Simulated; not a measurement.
# Lu, PBE: a self-consistent calculation at fixed positions

Program: an electronic-structure code (development build), plane waves with its own PAW datasets. The cell is a known structure type with other elements put in, then strained and with its atoms displaced. It was generated, and needn't be a real material.

## Input

Lengths are in Å, energies in eV and positions fractional. Keys for the starting density, mixing and convergence are left out.

```yaml
crystal:
  lattice:
    - [-0.048678, 2.338209, 2.392574]
    - [2.407871, -0.021915, 2.365811]
    - [2.460279, 2.363854, -0.074324]
  atoms:
    - { symbol: Lu, position: [0.961869, 0.897896, 0.076065] }
kpoints:
  mp_grid: { grid: [6, 6, 6], shift: [0.5, 0.0, 0.5] }
magnetization:
  spin_polarized: false
scf:
  occupations: { method: fermi_dirac }
  lower_state_search: "off"
hamiltonian:
  pseudopotentials: { kind: paw }
  xc: pbe
basis:
  ecutwfc: 420
```

## Result

- Free energy: -14732.3930 eV per cell, -14732.3930 eV per atom (its zero depends on the PAW datasets)
- Energy extrapolated to zero smearing: -14732.3687 eV per cell
- Valence electrons: 25
- k-points at the start of the run: 108
- Spin: not polarised

Electrons near each atom are the smooth valence density's integral over a sphere (radii in Å: Lu 1.40). The spheres may overlap, only waves up to 11 Å⁻¹ are summed, and the values aren't ionic charges.

| Atom | Electrons |
|---|---|
| Lu 1 | 22.90 |

Long-wave Fourier components of the smooth valence density, as its integral over the cell times exp(-iG·r), in electrons:

| h k l | d, Å | Re | Im |
|---|---|---|---|
| 0 0 1 | 2.842 | 14.7 | -7.62 |
| 1 0 0 | 2.801 | 16.0 | 3.90 |
| 0 1 0 | 2.763 | 13.0 | 9.74 |
| 1 1 1 | 2.729 | 14.9 | 6.34 |
| 0 1 1 | 2.457 | 14.8 | 2.45 |
| 1 1 0 | 2.414 | 9.45 | 11.5 |
| 1 0 1 | 2.362 | 14.2 | -3.45 |
| 1 0 -1 | 1.759 | 8.22 | 7.17 |
| 0 1 -1 | 1.705 | 4.55 | 9.40 |
| 1 1 2 | 1.703 | 10.4 | -0.78 |
| 1 -1 0 | 1.702 | 9.58 | -4.07 |
| 1 2 1 | 1.688 | 5.17 | 8.91 |
| 2 1 1 | 1.672 | 8.12 | 6.08 |
| 0 1 2 | 1.494 | 8.08 | -2.63 |

This state isn't known to be the ground state.
